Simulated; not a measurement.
# LaRh3SiN2Ag2O4, PBE: a self-consistent calculation at fixed positions

Program: an electronic-structure code (development build), plane waves with its own PAW datasets. The cell is a stack of two films. It was generated, and needn't be a real material.

## Input

Lengths are in Å, energies in eV and positions fractional. Keys for the starting density, mixing and convergence are left out.

```yaml
crystal:
  lattice:
    - [4.58101, 0.011169, 0.021553]
    - [-0.024171, 4.524341, -0.028808]
    - [0.053573, -0.071198, 11.311276]
  atoms:
    - { symbol: La, position: [0.420627, 0.241818, 0.09939] }
    - { symbol: Rh, position: [0.448524, 0.711496, 0.293632] }
    - { symbol: Rh, position: [0.919803, 0.25411, 0.296696] }
    - { symbol: Rh, position: [0.955087, 0.709465, 0.104315] }
    - { symbol: Si, position: [0.928737, 0.73321, 0.297951] }
    - { symbol: "N", position: [0.944756, 0.257114, 0.598306] }
    - { symbol: "N", position: [0.242927, 0.949044, 0.853935] }
    - { symbol: Ag, position: [0.251432, 0.949531, 0.475233] }
    - { symbol: Ag, position: [0.558093, 0.644434, 0.746573] }
    - { symbol: O, position: [0.025781, 0.509075, 0.623446] }
    - { symbol: O, position: [0.333751, 0.196869, 0.894979] }
    - { symbol: O, position: [0.679492, 0.203513, 0.627398] }
    - { symbol: O, position: [0.015913, 0.850446, 0.896688] }
kpoints:
  mp_grid: { grid: [4, 4, 2], shift: [0.5, 0.0, 0.5] }
magnetization:
  spin_polarized: false
scf:
  occupations: { method: fermi_dirac, width: 0.0193 }
  lower_state_search: "off"
hamiltonian:
  pseudopotentials: { kind: paw }
  xc: pbe
basis:
  ecutwfc: 420
```

## Result

- Free energy: -44305.3468 eV per cell, -3408.1036 eV per atom (its zero depends on the PAW datasets)
- Energy extrapolated to zero smearing: -44305.3447 eV per cell
- Valence electrons: 138
- k-points at the start of the run: 16
- Spin: not polarised

Electrons near each atom are the smooth valence density's integral over a sphere (radii in Å: La 1.40, Rh 1.40, Si 1.40, N 1.02, Ag 1.40, O 0.95). The spheres may overlap, only waves up to 11 Å⁻¹ are summed, and the values aren't ionic charges.

| Atom | Electrons |
|---|---|
| La 1 | 8.21 |
| Rh 2 | 16.41 |
| Rh 3 | 16.32 |
| Rh 4 | 16.26 |
| Si 5 | 4.49 |
| N 6 | 6.00 |
| N 7 | 6.03 |
| Ag 8 | 18.00 |
| Ag 9 | 17.80 |
| O 10 | 5.97 |
| O 11 | 5.95 |
| O 12 | 5.87 |
| O 13 | 5.97 |

Long-wave Fourier components of the smooth valence density, as its integral over the cell times exp(-iG·r), in electrons:

| h k l | d, Å | Re | Im |
|---|---|---|---|
| 0 0 1 | 11.310 | -7.68 | -13.4 |
| 0 0 2 | 5.655 | -18.9 | -0.25 |
| 1 0 0 | 4.581 | 3.00 | -10.1 |
| 0 1 0 | 4.524 | 2.86 | 17.5 |
| 1 0 1 | 4.260 | 1.01 | -9.44 |
| 1 0 -1 | 4.232 | 4.53 | 18.5 |
| 0 1 -1 | 4.219 | -6.47 | 9.43 |
| 0 1 1 | 4.182 | -7.21 | 3.48 |
| 0 0 3 | 3.770 | 2.34 | 0.56 |
| 1 0 2 | 3.576 | 32.8 | -29.8 |
| 0 1 -2 | 3.555 | 26.2 | -24.7 |
| 1 0 -2 | 3.543 | 0.00 | -11.1 |
| 0 1 2 | 3.511 | 20.9 | 8.02 |
| 1 -1 0 | 3.223 | -2.72 | -8.82 |

This state isn't known to be the ground state.
